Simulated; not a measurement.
# AgMgAs, a composed functional: a self-consistent calculation at fixed positions

Program: an electronic-structure code (development build), plane waves with its own PAW datasets. The cell matches entry 1509198 of the Crystallography Open Database, at 1.030 times its volume per atom.

## Input

Lengths are in Å, energies in eV and positions fractional. Keys for the starting density, mixing and convergence are left out.

```yaml
crystal:
  lattice:
    - [0.0, 3.150375, 3.150375]
    - [3.150375, 0.0, 3.150375]
    - [3.150375, 3.150375, 0.0]
  atoms:
    - { symbol: Ag, position: [0.25, 0.25, 0.25] }
    - { symbol: Mg, position: [0.0, 0.0, 0.0] }
    - { symbol: As, position: [0.5, 0.5, 0.5] }
kpoints:
  mp_grid: { grid: [5, 5, 5], shift: [0.0, 0.0, 0.0] }
magnetization:
  spin_polarized: false
scf:
  occupations: { method: fermi_dirac, width: 0.0122 }
  lower_state_search: "off"
hamiltonian:
  pseudopotentials: { kind: paw }
  xc:
    exchange: { pbe: { weight: 1.0, kappa: 0.911, mu: 0.2083 } }
    correlation: pbe
basis:
  ecutwfc: 420
```

## Result

- Free energy: -14358.7879 eV per cell, -4786.2626 eV per atom (its zero depends on the PAW datasets)
- Energy extrapolated to zero smearing: -14358.7876 eV per cell
- Valence electrons: 44
- k-points at the start of the run: 10
- Spin: not polarised

Electrons near each atom are the smooth valence density's integral over a sphere (radii in Å: Ag 1.40, Mg 1.40, As 1.40). The spheres may overlap, only waves up to 11 Å⁻¹ are summed, and the values aren't ionic charges.

| Atom | Electrons |
|---|---|
| Ag 1 | 18.22 |
| Mg 2 | 8.89 |
| As 3 | 14.03 |

Long-wave Fourier components of the smooth valence density, as its integral over the cell times exp(-iG·r), in electrons:

| h k l | d, Å | Re | Im |
|---|---|---|---|
| 0 0 1 | 3.638 | -3.66 | -14.2 |
| 0 1 0 | 3.638 | -3.66 | -14.2 |
| 1 0 0 | 3.638 | -3.66 | -14.2 |
| 1 1 1 | 3.638 | -3.66 | 14.2 |
| 0 1 1 | 3.150 | 4.51 | 0.00 |
| 1 0 1 | 3.150 | 4.51 | 0.00 |
| 1 1 0 | 3.150 | 4.51 | 0.00 |
| 1 2 1 | 2.228 | 23.5 | 0.00 |
| 2 1 1 | 2.228 | 23.5 | 0.00 |
| 0 1 -1 | 2.228 | 23.5 | 0.00 |
| 1 0 -1 | 2.228 | 23.5 | 0.00 |
| 1 1 2 | 2.228 | 23.5 | 0.00 |
| 1 -1 0 | 2.228 | 23.5 | 0.00 |
| 0 1 2 | 1.900 | -1.16 | 7.68 |

This state isn't known to be the ground state.
